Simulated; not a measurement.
# Ag2La2Sb4, LDA with spin-orbit coupling: a self-consistent calculation at fixed positions

Program: an electronic-structure code (development build), plane waves with its own PAW datasets. The cell matches entry 1509437 of the Crystallography Open Database, at 0.962 times its volume per atom.

## Input

Lengths are in Å, energies in eV and positions fractional. Keys for the starting density, mixing and convergence are left out.

```yaml
crystal:
  lattice:
    - [4.30231618, 0.0, 0.0]
    - [0.0, 4.30231618, 0.0]
    - [0.0, 0.0, 10.64672737]
  atoms:
    - { symbol: Ag, position: [0.75, 0.25, 0.0] }
    - { symbol: Ag, position: [0.25, 0.75, 0.0] }
    - { symbol: La, position: [0.25, 0.25, 0.7651] }
    - { symbol: La, position: [0.75, 0.75, 0.2349] }
    - { symbol: Sb, position: [0.25, 0.25, 0.322] }
    - { symbol: Sb, position: [0.75, 0.75, 0.678] }
    - { symbol: Sb, position: [0.75, 0.25, 0.5] }
    - { symbol: Sb, position: [0.25, 0.75, 0.5] }
kpoints:
  mp_grid: { grid: [4, 4, 2], shift: [0.0, 0.0, 0.5] }
magnetization:
  noncollinear: true
  spin_orbit: true
scf:
  occupations: { method: fermi_dirac }
hamiltonian:
  pseudopotentials: { kind: paw_fr }
  xc: lda
basis:
  ecutwfc: 420
```

## Result

- Free energy: -52435.6671 eV per cell, -6554.4584 eV per atom (its zero depends on the PAW datasets)
- Energy extrapolated to zero smearing: -52435.5695 eV per cell
- Valence electrons: 120
- k-points at the start of the run: 6
- Spin: spinor wavefunctions, with every site's spin moment under 0.01 μB

Electrons near each atom are the smooth valence density's integral over a sphere (radii in Å: Ag 1.40, La 1.40, Sb 1.40). The spheres may overlap, only waves up to 11 Å⁻¹ are summed, and the values aren't ionic charges.

| Atom | Electrons |
|---|---|
| Ag 1 | 17.98 |
| Ag 2 | 17.98 |
| La 3 | 8.27 |
| La 4 | 8.27 |
| Sb 5 | 13.40 |
| Sb 6 | 13.40 |
| Sb 7 | 13.35 |
| Sb 8 | 13.35 |

Long-wave Fourier components of the smooth valence density, as its integral over the cell times exp(-iG·r), in electrons:

| h k l | d, Å | Re | Im |
|---|---|---|---|
| 0 0 1 | 10.647 | -2.34 | 0.00 |
| 0 0 2 | 5.323 | 27.3 | 0.00 |
| 0 1 1 | 3.989 | -7.81 | 0.00 |
| 0 1 -1 | 3.989 | 7.81 | 0.00 |
| 1 0 1 | 3.989 | -7.81 | 0.00 |
| 1 0 -1 | 3.989 | 7.81 | 0.00 |
| 0 0 3 | 3.549 | 25.0 | 0.00 |
| 0 1 2 | 3.346 | 16.9 | 0.00 |
| 0 1 -2 | 3.346 | -16.9 | 0.00 |
| 1 0 2 | 3.346 | 16.9 | 0.00 |
| 1 0 -2 | 3.346 | -16.9 | 0.00 |
| 1 1 0 | 3.042 | 17.3 | 0.00 |
| 1 -1 0 | 3.042 | -17.3 | 0.00 |
| 1 1 1 | 2.925 | 14.2 | 0.00 |

This state isn't known to be the ground state.
